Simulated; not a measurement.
# MoFeBa2O6, HSE06: a self-consistent calculation at fixed positions

Program: an electronic-structure code (development build), plane waves with its own PAW datasets. The cell is a known structure type with other elements put in, at an estimated volume. It was generated, and needn't be a real material.

## Input

Lengths are in Å, energies in eV and positions fractional. Keys for the starting density, mixing and convergence are left out.

```yaml
crystal:
  lattice:
    - [-2.853228, 2.853228, 4.028432]
    - [2.853228, -2.853228, 4.028432]
    - [2.853228, 2.853228, -4.028432]
  atoms:
    - { symbol: Mo, position: [0.0, 0.0, 0.0] }
    - { symbol: Fe, position: [0.5, 0.5, 0.0] }
    - { symbol: Ba, position: [0.75, 0.25, 0.5] }
    - { symbol: Ba, position: [0.25, 0.75, 0.5] }
    - { symbol: O, position: [0.24, 0.238, 0.478] }
    - { symbol: O, position: [0.238, 0.76, 0.998] }
    - { symbol: O, position: [0.76, 0.762, 0.522] }
    - { symbol: O, position: [0.762, 0.24, 0.002] }
    - { symbol: O, position: [0.236, 0.236, 0.0] }
    - { symbol: O, position: [0.764, 0.764, 0.0] }
kpoints:
  mp_grid: { grid: [2, 2, 3], shift: [0, 0, 0] }
magnetization:
  spin_polarized: false
scf:
  occupations: { method: gaussian, width: 0.2769 }
hamiltonian:
  pseudopotentials: { kind: paw }
  xc: hse06
basis:
  ecutwfc: 420
```

## Result

The hybrid ran on the mesh above. Its free energy and density were then corrected to a 4×4×5 mesh, by adding the change that a PBE run showed between the two meshes.

- Free energy: -24756.1615 eV per cell, -2475.6162 eV per atom (its zero depends on the PAW datasets)
- Valence electrons: 86
- k-points at the start of the run: 8
- Spin: not polarised

Electrons near each atom are the smooth valence density's integral over a sphere (radii in Å: Mo 1.40, Fe 1.40, Ba 1.40, O 0.95). The spheres may overlap, only waves up to 11 Å⁻¹ are summed, and the values aren't ionic charges.

| Atom | Electrons |
|---|---|
| Mo 1 | 13.71 |
| Fe 2 | 15.56 |
| Ba 3 | 7.39 |
| Ba 4 | 7.39 |
| O 5 | 5.75 |
| O 6 | 5.75 |
| O 7 | 5.75 |
| O 8 | 5.75 |
| O 9 | 5.76 |
| O 10 | 5.76 |

Long-wave Fourier components of the smooth valence density, as its integral over the cell times exp(-iG·r), in electrons:

| h k l | d, Å | Re | Im |
|---|---|---|---|
| 0 1 0 | 4.657 | -0.80 | 0.00 |
| 0 1 -1 | 4.657 | -0.80 | 0.00 |
| 1 0 0 | 4.657 | -0.80 | 0.00 |
| 1 0 -1 | 4.657 | -0.80 | 0.00 |
| 0 0 1 | 4.035 | 22.3 | 0.00 |
| 1 -1 0 | 4.035 | 22.3 | 0.00 |
| 1 1 -1 | 4.028 | 22.4 | 0.00 |
| 1 -1 1 | 2.853 | 15.7 | 0.00 |
| 1 -1 -1 | 2.853 | 15.7 | 0.00 |
| 0 2 -1 | 2.851 | 15.7 | 0.00 |
| 1 1 0 | 2.851 | 15.7 | 0.00 |
| 1 1 -2 | 2.851 | 15.7 | 0.00 |
| 2 0 -1 | 2.851 | 15.7 | 0.00 |
| 0 1 1 | 2.433 | -4.73 | 0.00 |

This state isn't known to be the ground state.
